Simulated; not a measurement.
# Co3TbGa2, a composed functional: a self-consistent calculation at fixed positions

Program: an electronic-structure code (development build), plane waves with its own PAW datasets. The cell matches entry 1524349 of the Crystallography Open Database, at 0.985 times its volume per atom.

## Input

Lengths are in Å, energies in eV and positions fractional. Keys for the starting density, mixing and convergence are left out.

```yaml
crystal:
  lattice:
    - [8.76997191, 0.0, 0.0]
    - [-4.38498596, 7.59501659, 0.0]
    - [0.0, 0.0, 4.04316304]
  atoms:
    - { symbol: Co, position: [0.5, 0.0, 0.5], spin: 3.0 }
    - { symbol: Co, position: [0.5, 0.5, 0.5], spin: 3.0 }
    - { symbol: Co, position: [0.0, 0.5, 0.5], spin: 3.0 }
    - { symbol: Tb, position: [0.0, 0.0, 0.0], spin: 6.0 }
    - { symbol: Ga, position: [0.3333, 0.6667, 0.0] }
    - { symbol: Ga, position: [0.6666, 0.3333, 0.0] }
kpoints:
  mp_grid: { grid: [3, 3, 5], shift: [0.0, 0.0, 0.5] }
magnetization:
  spin_polarized: true
scf:
  occupations: { method: fermi_dirac, width: 0.0202 }
hamiltonian:
  pseudopotentials: { kind: paw }
  xc:
    exchange: { pbe: { weight: 1.0, kappa: 1.135, mu: 0.1379 } }
    correlation: { lyp: 1.0 }
basis:
  ecutwfc: 420
```

## Result

- Free energy: -32604.5303 eV per cell, -5434.0884 eV per atom (its zero depends on the PAW datasets)
- Energy extrapolated to zero smearing: -32604.5172 eV per cell
- Valence electrons: 96
- k-points at the start of the run: 12
- Spin: collinear
- Total spin moment of the cell: about -0.6 μB

Electrons near each atom are the smooth valence density's integral over a sphere (radii in Å: Co 1.39, Tb 1.40, Ga 1.40). The spheres may overlap, only waves up to 11 Å⁻¹ are summed, and the values aren't ionic charges. The spin moments are the program's own, from other spheres that don't overlap.

| Atom | Electrons | Spin moment, μB |
|---|---|---|
| Co 1 | 15.78 | -2.17 |
| Co 2 | 15.78 | -2.17 |
| Co 3 | 15.78 | -2.17 |
| Tb 4 | 16.59 | 5.52 |
| Ga 5 | 11.55 | 0.08 |
| Ga 6 | 11.55 | 0.08 |

Long-wave Fourier components of the smooth valence density, as its integral over the cell times exp(-iG·r), in electrons:

| h k l | d, Å | Re | Im |
|---|---|---|---|
| 1 0 0 | 7.595 | -11.2 | 0.00 |
| 1 -1 0 | 7.595 | -11.2 | 0.00 |
| 0 1 0 | 7.595 | -11.2 | 0.00 |
| 2 -1 0 | 4.385 | 21.2 | 0.01 |
| 1 1 0 | 4.385 | 21.2 | 0.01 |
| 1 -2 0 | 4.385 | 21.2 | 0.01 |
| 0 0 1 | 4.043 | -8.13 | 0.00 |
| 2 0 0 | 3.797 | 45.0 | -0.01 |
| 2 -2 0 | 3.797 | 45.0 | -0.01 |
| 0 2 0 | 3.797 | 44.9 | 0.00 |
| 1 0 1 | 3.569 | 16.5 | 0.00 |
| 1 0 -1 | 3.569 | 16.5 | 0.00 |
| 1 -1 1 | 3.569 | 16.5 | 0.00 |
| 1 -1 -1 | 3.569 | 16.5 | 0.00 |

This state isn't known to be the ground state. An open f shell has many self-consistent states, and a run often ends in a higher one.
